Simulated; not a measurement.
# Pd6Yb2B2, PBE: a self-consistent calculation at fixed positions

Program: an electronic-structure code (development build), plane waves with its own PAW datasets. The cell is strained, with displaced atoms. It was generated, and needn't be a real material.

## Input

Lengths are in Å, energies in eV and positions fractional. Keys for the starting density, mixing and convergence are left out.

```yaml
crystal:
  lattice:
    - [8.094597, 4.8e-05, -0.005304]
    - [2.4e-05, 4.043499, 0.001233]
    - [-0.002652, 0.001233, 4.047972]
  atoms:
    - { symbol: Pd, position: [0.010782, 0.494103, 0.502788] }
    - { symbol: Pd, position: [0.504914, 0.514302, 0.514837] }
    - { symbol: Pd, position: [0.251832, 0.999553, 0.503195] }
    - { symbol: Pd, position: [0.758521, 0.989911, 0.499852] }
    - { symbol: Pd, position: [0.253082, 0.504513, 0.977349] }
    - { symbol: Pd, position: [0.74385, 0.523468, 0.005992] }
    - { symbol: Yb, position: [0.012397, 0.984474, 0.019395] }
    - { symbol: Yb, position: [0.499006, 0.000431, 0.999345] }
    - { symbol: B, position: [0.258652, 0.499033, 0.503223] }
    - { symbol: B, position: [0.7509, 0.510153, 0.515133] }
kpoints:
  mp_grid: { grid: [3, 5, 5], shift: [0.0, 0.5, 0.5] }
magnetization:
  spin_polarized: false
scf:
  occupations: { method: fermi_dirac }
  lower_state_search: "off"
hamiltonian:
  pseudopotentials: { kind: paw }
  xc: pbe
basis:
  ecutwfc: 420
```

## Result

- Free energy: -69741.6593 eV per cell, -6974.1659 eV per atom (its zero depends on the PAW datasets)
- Energy extrapolated to zero smearing: -69741.4416 eV per cell
- Valence electrons: 162
- k-points at the start of the run: 38
- Spin: not polarised

Electrons near each atom are the smooth valence density's integral over a sphere (radii in Å: Pd 1.40, Yb 1.40, B 1.15). The spheres may overlap, only waves up to 11 Å⁻¹ are summed, and the values aren't ionic charges.

| Atom | Electrons |
|---|---|
| Pd 1 | 17.79 |
| Pd 2 | 17.88 |
| Pd 3 | 17.87 |
| Pd 4 | 17.81 |
| Pd 5 | 17.89 |
| Pd 6 | 17.81 |
| Yb 7 | 22.35 |
| Yb 8 | 22.36 |
| B 9 | 3.83 |
| B 10 | 3.73 |

Long-wave Fourier components of the smooth valence density, as its integral over the cell times exp(-iG·r), in electrons:

| h k l | d, Å | Re | Im |
|---|---|---|---|
| 1 0 0 | 8.095 | -0.50 | -2.53 |
| 0 0 1 | 4.048 | 6.00 | 1.28 |
| 2 0 0 | 4.047 | 5.98 | -3.98 |
| 0 1 0 | 4.043 | 6.33 | 6.07 |
| 1 0 -1 | 3.622 | -3.80 | 2.43 |
| 1 0 1 | 3.619 | 0.86 | -4.19 |
| 1 1 0 | 3.617 | -1.19 | -0.83 |
| 1 -1 0 | 3.617 | 3.68 | -1.02 |
| 2 0 -1 | 2.864 | 12.3 | 0.07 |
| 0 1 1 | 2.862 | 12.2 | -2.17 |
| 2 1 0 | 2.861 | 12.2 | 0.97 |
| 2 -1 0 | 2.861 | 11.6 | 2.35 |
| 2 0 1 | 2.860 | 11.7 | -4.27 |
| 0 1 -1 | 2.860 | 11.9 | 6.29 |

This state isn't known to be the ground state.
